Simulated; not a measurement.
# Sm2Fe4, a composed functional: a self-consistent calculation at fixed positions

Program: an electronic-structure code (development build), plane waves with its own PAW datasets. The cell matches entry 1523022 of the Crystallography Open Database, at 1.039 times its volume per atom.

## Input

Lengths are in Å, energies in eV and positions fractional. Keys for the starting density, mixing and convergence are left out.

```yaml
crystal:
  lattice:
    - [0.0, 3.90487889, 3.90487889]
    - [3.90487889, 0.0, 3.90487889]
    - [3.90487889, 3.90487889, 0.0]
  atoms:
    - { symbol: Sm, position: [0.0, 0.0, 0.0], spin: 5.0 }
    - { symbol: Sm, position: [0.25, 0.25, 0.25], spin: 5.0 }
    - { symbol: Fe, position: [0.625, 0.625, 0.625], spin: 4.0 }
    - { symbol: Fe, position: [0.125, 0.625, 0.625], spin: 4.0 }
    - { symbol: Fe, position: [0.625, 0.625, 0.125], spin: 4.0 }
    - { symbol: Fe, position: [0.625, 0.125, 0.625], spin: 4.0 }
kpoints:
  mp_grid: { grid: [4, 4, 4], shift: [0, 0, 0] }
magnetization:
  spin_polarized: true
scf:
  occupations: { method: fermi_dirac }
hamiltonian:
  pseudopotentials: { kind: paw }
  xc:
    exchange: pbe
    correlation: pbe
    exx: { coeff: 0.147, omega: 0.249 }
basis:
  ecutwfc: 420
```

## Result

- Free energy: -34407.6925 eV per cell, -5734.6154 eV per atom (its zero depends on the PAW datasets)
- Energy extrapolated to zero smearing: -34407.5624 eV per cell
- Valence electrons: 96
- k-points at the start of the run: 8
- Spin: collinear
- Total spin moment of the cell: about 2.4 μB

Electrons near each atom are the smooth valence density's integral over a sphere (radii in Å: Sm 1.40, Fe 1.40). The spheres may overlap, only waves up to 11 Å⁻¹ are summed, and the values aren't ionic charges. The spin moments are the program's own, from other spheres that don't overlap.

| Atom | Electrons | Spin moment, μB |
|---|---|---|
| Sm 1 | 13.78 | 5.96 |
| Sm 2 | 13.78 | 5.96 |
| Fe 3 | 15.30 | -2.92 |
| Fe 4 | 15.29 | -2.93 |
| Fe 5 | 15.29 | -2.93 |
| Fe 6 | 15.30 | -2.92 |

Long-wave Fourier components of the smooth valence density, as its integral over the cell times exp(-iG·r), in electrons:

| h k l | d, Å | Re | Im |
|---|---|---|---|
| 0 1 0 | 4.509 | -7.49 | 7.49 |
| 1 0 0 | 4.509 | -7.49 | 7.49 |
| 1 1 1 | 4.509 | -7.49 | -7.49 |
| 0 0 1 | 4.509 | -7.49 | 7.49 |
| 1 -1 0 | 2.761 | 16.0 | 0.00 |
| 0 1 -1 | 2.761 | 16.0 | 0.00 |
| 1 0 -1 | 2.761 | 16.1 | 0.00 |
| 1 2 1 | 2.761 | 16.0 | 0.00 |
| 2 1 1 | 2.761 | 16.0 | 0.00 |
| 1 1 2 | 2.761 | 16.0 | 0.00 |
| 0 1 2 | 2.355 | 20.2 | 20.2 |
| 0 2 1 | 2.355 | 20.2 | 20.2 |
| 1 0 2 | 2.355 | 20.2 | 20.2 |
| 1 1 -1 | 2.355 | 20.2 | -20.2 |

This state isn't known to be the ground state. An open f shell has many self-consistent states, and a run often ends in a higher one.
